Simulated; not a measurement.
# NbO3K, PBE +U with spin-orbit coupling: a self-consistent calculation at fixed positions

Program: an electronic-structure code (development build), plane waves with its own PAW datasets. The cell matches entry 1531431 of the Crystallography Open Database, at 1.027 times its volume per atom.

## Input

Lengths are in Å, energies in eV and positions fractional. Keys for the starting density, mixing and convergence are left out.

```yaml
crystal:
  lattice:
    - [4.031575, 0.0, 0.0]
    - [0.0, 4.031575, 0.0]
    - [0.0, 0.0, 4.099171]
  atoms:
    - { symbol: Nb, position: [0.5, 0.5, 0.5], spin: 1, spin_axis: [0.0, 0.0, 1.0] }
    - { symbol: O, position: [0.5, 0.5, 0.044] }
    - { symbol: K, position: [0.0, 0.0, 0.018] }
    - { symbol: O, position: [0.5, 0.0, 0.54] }
    - { symbol: O, position: [0.0, 0.5, 0.54] }
kpoints:
  mp_grid: { grid: [5, 5, 5], shift: [0.5, 0.5, 0.5] }
magnetization:
  noncollinear: true
  spin_orbit: true
scf:
  occupations: { method: fermi_dirac, width: 0.0149 }
hamiltonian:
  pseudopotentials: { kind: paw_fr }
  xc: pbe
  hubbard:
    projectors: all-electron-ortho-atomic
    sites: [{ species: Nb, l: d, u_eff: 2.11 }]
basis:
  ecutwfc: 420
```

## Result

- Free energy: -7796.3317 eV per cell, -1559.2663 eV per atom (its zero depends on the PAW datasets)
- Energy extrapolated to zero smearing: -7796.3317 eV per cell
- Valence electrons: 40
- k-points at the start of the run: 20
- Spin: spinor wavefunctions, with every site's spin moment under 0.01 μB

Electrons near each atom are the smooth valence density's integral over a sphere (radii in Å: Nb 1.40, O 0.95, K 1.40). The spheres may overlap, only waves up to 11 Å⁻¹ are summed, and the values aren't ionic charges.

| Atom | Electrons |
|---|---|
| Nb 1 | 11.82 |
| O 2 | 5.75 |
| K 3 | 7.91 |
| O 4 | 5.74 |
| O 5 | 5.74 |

Eigenvalues of the Hubbard occupation matrices (spin and orbital together):

- Nb 1 4d: 0.28 0.28 0.29 0.29 0.29 0.29 0.35 0.35 0.35 0.35

Long-wave Fourier components of the smooth valence density, as its integral over the cell times exp(-iG·r), in electrons:

| h k l | d, Å | Re | Im |
|---|---|---|---|
| 0 0 1 | 4.099 | -7.38 | 0.43 |
| 0 1 0 | 4.032 | -7.36 | 0.00 |
| 1 0 0 | 4.032 | -7.36 | 0.00 |
| 0 1 1 | 2.874 | 6.87 | 0.70 |
| 0 1 -1 | 2.874 | 6.87 | -0.70 |
| 1 0 1 | 2.874 | 6.87 | 0.70 |
| 1 0 -1 | 2.874 | 6.87 | -0.70 |
| 1 1 0 | 2.851 | 6.64 | 0.00 |
| 1 -1 0 | 2.851 | 6.64 | 0.00 |
| 1 1 1 | 2.340 | 9.60 | -3.30 |
| 1 1 -1 | 2.340 | 9.60 | 3.30 |
| 1 -1 1 | 2.340 | 9.60 | -3.30 |
| 1 -1 -1 | 2.340 | 9.60 | 3.30 |
| 0 0 2 | 2.050 | 15.1 | -5.42 |

This state isn't known to be the ground state.
